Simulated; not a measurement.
# O8Ag4Al4, r2SCAN: a self-consistent calculation at fixed positions

Program: an electronic-structure code (development build), plane waves with its own PAW datasets. The cell is strained, with displaced atoms. It was generated, and needn't be a real material.

## Input

Lengths are in Å, energies in eV and positions fractional. Keys for the starting density, mixing and convergence are left out.

```yaml
crystal:
  lattice:
    - [5.447144, 0.018706, 0.021141]
    - [0.024044, 7.040521, 0.001383]
    - [0.020925, 0.001065, 5.405406]
  atoms:
    - { symbol: O, position: [0.139901, 0.688884, 0.450324] }
    - { symbol: O, position: [0.876627, 0.32734, 0.953007] }
    - { symbol: O, position: [0.367169, 0.181236, 0.919988] }
    - { symbol: O, position: [0.627343, 0.823349, 0.439989] }
    - { symbol: O, position: [0.036911, 0.070989, 0.333465] }
    - { symbol: O, position: [0.96678, 0.92927, 0.813352] }
    - { symbol: O, position: [0.48344, 0.564647, 0.819488] }
    - { symbol: O, position: [0.528145, 0.450085, 0.331783] }
    - { symbol: Ag, position: [0.019148, 0.616983, 0.000499] }
    - { symbol: Ag, position: [0.950172, 0.372282, 0.498251] }
    - { symbol: Ag, position: [0.44133, 0.135193, 0.502324] }
    - { symbol: Ag, position: [0.54476, 0.884473, 0.96241] }
    - { symbol: Al, position: [0.062494, 0.144987, 0.994697] }
    - { symbol: Al, position: [0.947903, 0.846005, 0.476636] }
    - { symbol: Al, position: [0.451724, 0.627502, 0.522871] }
    - { symbol: Al, position: [0.570376, 0.379304, 0.007992] }
kpoints:
  mp_grid: { grid: [4, 3, 4], shift: [0.0, 0.5, 0.5] }
magnetization:
  spin_polarized: false
scf:
  occupations: { method: fermi_dirac }
  lower_state_search: "off"
hamiltonian:
  pseudopotentials: { kind: paw }
  xc: r2scan
basis:
  ecutwfc: 500
```

## Result

- Free energy: -37136.5882 eV per cell, -2321.0368 eV per atom (its zero depends on the PAW datasets)
- Energy extrapolated to zero smearing: -37136.5880 eV per cell
- Valence electrons: 136
- k-points at the start of the run: 24
- Spin: not polarised

Electrons near each atom are the smooth valence density's integral over a sphere (radii in Å: O 0.95, Ag 1.40, Al 1.40). The spheres may overlap, only waves up to 11 Å⁻¹ are summed, and the values aren't ionic charges.

| Atom | Electrons |
|---|---|
| O 1 | 5.94 |
| O 2 | 5.92 |
| O 3 | 5.83 |
| O 4 | 5.83 |
| O 5 | 5.75 |
| O 6 | 5.72 |
| O 7 | 5.89 |
| O 8 | 5.84 |
| Ag 9 | 17.92 |
| Ag 10 | 17.89 |
| Ag 11 | 17.92 |
| Ag 12 | 17.90 |
| Al 13 | 4.28 |
| Al 14 | 4.88 |
| Al 15 | 5.03 |
| Al 16 | 4.20 |

Long-wave Fourier components of the smooth valence density, as the integral over the cell of the density times exp(-iG·r), in electrons:

| h k l | d, Å | Re | Im |
|---|---|---|---|
| 0 1 0 | 7.040 | -1.17 | -1.48 |
| 1 0 0 | 5.447 | 0.57 | 1.59 |
| 0 0 1 | 5.405 | -1.83 | 4.89 |
| 1 1 0 | 4.322 | -28.8 | -3.32 |
| 1 -1 0 | 4.294 | -23.0 | -3.08 |
| 0 1 1 | 4.288 | -3.29 | 28.2 |
| 0 1 -1 | 4.287 | 2.25 | 21.8 |
| 1 0 1 | 3.852 | 0.57 | -0.30 |
| 1 0 -1 | 3.822 | 1.61 | 7.81 |
| 0 2 0 | 3.520 | 1.52 | 0.17 |
| 1 1 1 | 3.386 | -5.02 | 2.11 |
| 1 -1 1 | 3.372 | -4.10 | 4.24 |
| 1 1 -1 | 3.365 | -3.48 | 9.02 |
| 1 -1 -1 | 3.353 | -0.27 | 5.93 |

This state isn't known to be the ground state.
